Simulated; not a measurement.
# O8Te2Au2, LDA: a self-consistent calculation at fixed positions

Program: an electronic-structure code (development build), plane waves with its own PAW datasets. The cell is a known structure type with other elements put in, at an estimated volume, with no exact symmetry. It was generated, and needn't be a real material.

## Input

Lengths are in Å, energies in eV and positions fractional. Keys for the starting density, mixing and convergence are left out.

```yaml
crystal:
  lattice:
    - [4.251616, 0.0, 0.0]
    - [-0.08105, 6.539924, 0.0]
    - [-2.08094, -3.274857, 6.074599]
  atoms:
    - { symbol: O, position: [0.358, 0.786, 0.207] }
    - { symbol: Te, position: [0.3593, 0.113, 0.2257] }
    - { symbol: O, position: [0.832, 0.251, 0.494] }
    - { symbol: O, position: [0.695, 0.057, 0.1] }
    - { symbol: O, position: [0.353, 0.422, 0.22] }
    - { symbol: O, position: [0.84, 0.758, 0.508] }
    - { symbol: Au, position: [0.8841, 0.373, 0.7582] }
    - { symbol: Te, position: [0.6364, 0.8902, 0.7798] }
    - { symbol: O, position: [0.098, 0.958, 0.906] }
    - { symbol: O, position: [0.644, 0.578, 0.787] }
    - { symbol: O, position: [0.626, 0.195, 0.769] }
    - { symbol: Au, position: [0.6283, 0.6174, 0.2464] }
kpoints:
  mp_grid: { grid: [5, 3, 3], shift: [0.0, 0.0, 0.5] }
magnetization:
  spin_polarized: false
scf:
  occupations: { method: fermi_dirac, width: 0.0265 }
  lower_state_search: "off"
hamiltonian:
  pseudopotentials: { kind: paw }
  xc: lda
basis:
  ecutwfc: 420
```

## Result

- Free energy: -43795.8356 eV per cell, -3649.6530 eV per atom (its zero depends on the PAW datasets)
- Energy extrapolated to zero smearing: -43795.8293 eV per cell
- Valence electrons: 118
- k-points at the start of the run: 23
- Spin: not polarised

Electrons near each atom are the smooth valence density's integral over a sphere (radii in Å: O 0.95, Te 1.40, Au 1.40). The spheres may overlap, only waves up to 11 Å⁻¹ are summed, and the values aren't ionic charges.

| Atom | Electrons |
|---|---|
| O 1 | 5.94 |
| Te 2 | 14.63 |
| O 3 | 5.93 |
| O 4 | 5.82 |
| O 5 | 6.01 |
| O 6 | 5.95 |
| Au 7 | 20.19 |
| Te 8 | 14.64 |
| O 9 | 5.82 |
| O 10 | 5.92 |
| O 11 | 6.01 |
| Au 12 | 20.31 |

Long-wave Fourier components of the smooth valence density, as its integral over the cell times exp(-iG·r), in electrons:

| h k l | d, Å | Re | Im |
|---|---|---|---|
| 0 0 1 | 6.075 | 8.27 | -0.08 |
| 0 1 -1 | 5.761 | 1.02 | -0.95 |
| 0 1 0 | 5.757 | 1.13 | -1.22 |
| 1 0 0 | 4.014 | -19.0 | 29.1 |
| 1 0 -1 | 4.012 | 19.1 | -29.3 |
| 1 -1 0 | 3.585 | 0.00 | 0.11 |
| 1 1 -1 | 3.544 | 0.09 | 0.00 |
| 0 1 -2 | 3.444 | 15.3 | 1.66 |
| 0 1 1 | 3.442 | 15.0 | 1.62 |
| 0 2 -1 | 3.270 | 49.7 | 0.19 |
| 1 -1 1 | 3.089 | -8.83 | -19.8 |
| 1 -1 -1 | 3.086 | 8.51 | 20.8 |
| 1 1 0 | 3.062 | -8.02 | -19.6 |
| 1 1 -2 | 3.061 | 7.28 | 20.4 |

This state isn't known to be the ground state.
